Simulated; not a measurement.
# Ni8Sn8, PBE: a self-consistent calculation at fixed positions

Program: an electronic-structure code (development build), plane waves with its own PAW datasets. The cell is a known structure type with other elements put in, at an estimated volume. It was generated, and needn't be a real material.

## Input

Lengths are in Å, energies in eV and positions fractional. Keys for the starting density, mixing and convergence are left out.

```yaml
crystal:
  lattice:
    - [4.97603108, 4.97603108, 0.0]
    - [4.97603108, -4.97603108, 0.0]
    - [0.0, 0.0, 4.97603108]
  atoms:
    - { symbol: Ni, position: [0.1383, 0.0, 0.1383], spin: 2.0 }
    - { symbol: Ni, position: [0.6383, 0.5, 0.1383], spin: 2.0 }
    - { symbol: Ni, position: [0.1117, 0.25, 0.6383], spin: 2.0 }
    - { symbol: Ni, position: [0.6117, 0.75, 0.6383], spin: 2.0 }
    - { symbol: Ni, position: [0.0, 0.6383, 0.8617], spin: 2.0 }
    - { symbol: Ni, position: [0.5, 0.1383, 0.8617], spin: 2.0 }
    - { symbol: Ni, position: [0.25, 0.6117, 0.3617], spin: 2.0 }
    - { symbol: Ni, position: [0.75, 0.1117, 0.3617], spin: 2.0 }
    - { symbol: Sn, position: [0.3461, 0.5, 0.8461] }
    - { symbol: Sn, position: [0.8461, 0.0, 0.8461] }
    - { symbol: Sn, position: [0.4039, 0.25, 0.3461] }
    - { symbol: Sn, position: [0.9039, 0.75, 0.3461] }
    - { symbol: Sn, position: [0.0, 0.3461, 0.1539] }
    - { symbol: Sn, position: [0.5, 0.8461, 0.1539] }
    - { symbol: Sn, position: [0.25, 0.9039, 0.6539] }
    - { symbol: Sn, position: [0.75, 0.4039, 0.6539] }
kpoints:
  mp_grid: { grid: [3, 3, 4], shift: [0.5, 0.5, 0.0] }
magnetization:
  spin_polarized: true
scf:
  occupations: { method: fermi_dirac }
hamiltonian:
  pseudopotentials: { kind: paw }
  xc: pbe
basis:
  ecutwfc: 420
```

## Result

- Free energy: -94911.2199 eV per cell, -5931.9512 eV per atom (its zero depends on the PAW datasets)
- Energy extrapolated to zero smearing: -94911.1155 eV per cell
- Valence electrons: 256
- k-points at the start of the run: 12
- Spin: collinear, with every site's spin moment under 0.01 μB

Electrons near each atom are the smooth valence density's integral over a sphere (radii in Å: Ni 1.38, Sn 1.40). The spheres may overlap, only waves up to 11 Å⁻¹ are summed, and the values aren't ionic charges.

| Atom | Electrons |
|---|---|
| Ni 1 | 17.74 |
| Ni 2 | 17.74 |
| Ni 3 | 17.74 |
| Ni 4 | 17.74 |
| Ni 5 | 17.74 |
| Ni 6 | 17.74 |
| Ni 7 | 17.74 |
| Ni 8 | 17.74 |
| Sn 9 | 12.49 |
| Sn 10 | 12.49 |
| Sn 11 | 12.49 |
| Sn 12 | 12.49 |
| Sn 13 | 12.49 |
| Sn 14 | 12.49 |
| Sn 15 | 12.49 |
| Sn 16 | 12.49 |

Long-wave Fourier components of the smooth valence density, as the integral over the cell of the density times exp(-iG·r), in electrons:

| h k l | d, Å | Re | Im |
|---|---|---|---|
| 0 2 0 | 3.519 | 0.00 | -23.2 |
| 1 1 1 | 3.519 | 0.00 | -23.2 |
| 1 1 -1 | 3.519 | 0.00 | 23.2 |
| 1 -1 1 | 3.519 | 0.00 | -23.2 |
| 1 -1 -1 | 3.519 | 0.00 | -23.2 |
| 2 0 0 | 3.519 | 0.00 | -23.2 |
| 0 2 1 | 2.873 | 40.3 | -12.6 |
| 0 2 -1 | 2.873 | 40.3 | 12.6 |
| 2 0 1 | 2.873 | 40.3 | 12.6 |
| 2 0 -1 | 2.873 | 40.3 | -12.6 |
| 0 0 2 | 2.488 | -35.6 | 0.00 |
| 2 2 0 | 2.488 | -35.6 | 0.00 |
| 2 -2 0 | 2.488 | -35.6 | 0.00 |
| 1 1 2 | 2.225 | -105 | 0.00 |

This state isn't known to be the ground state.
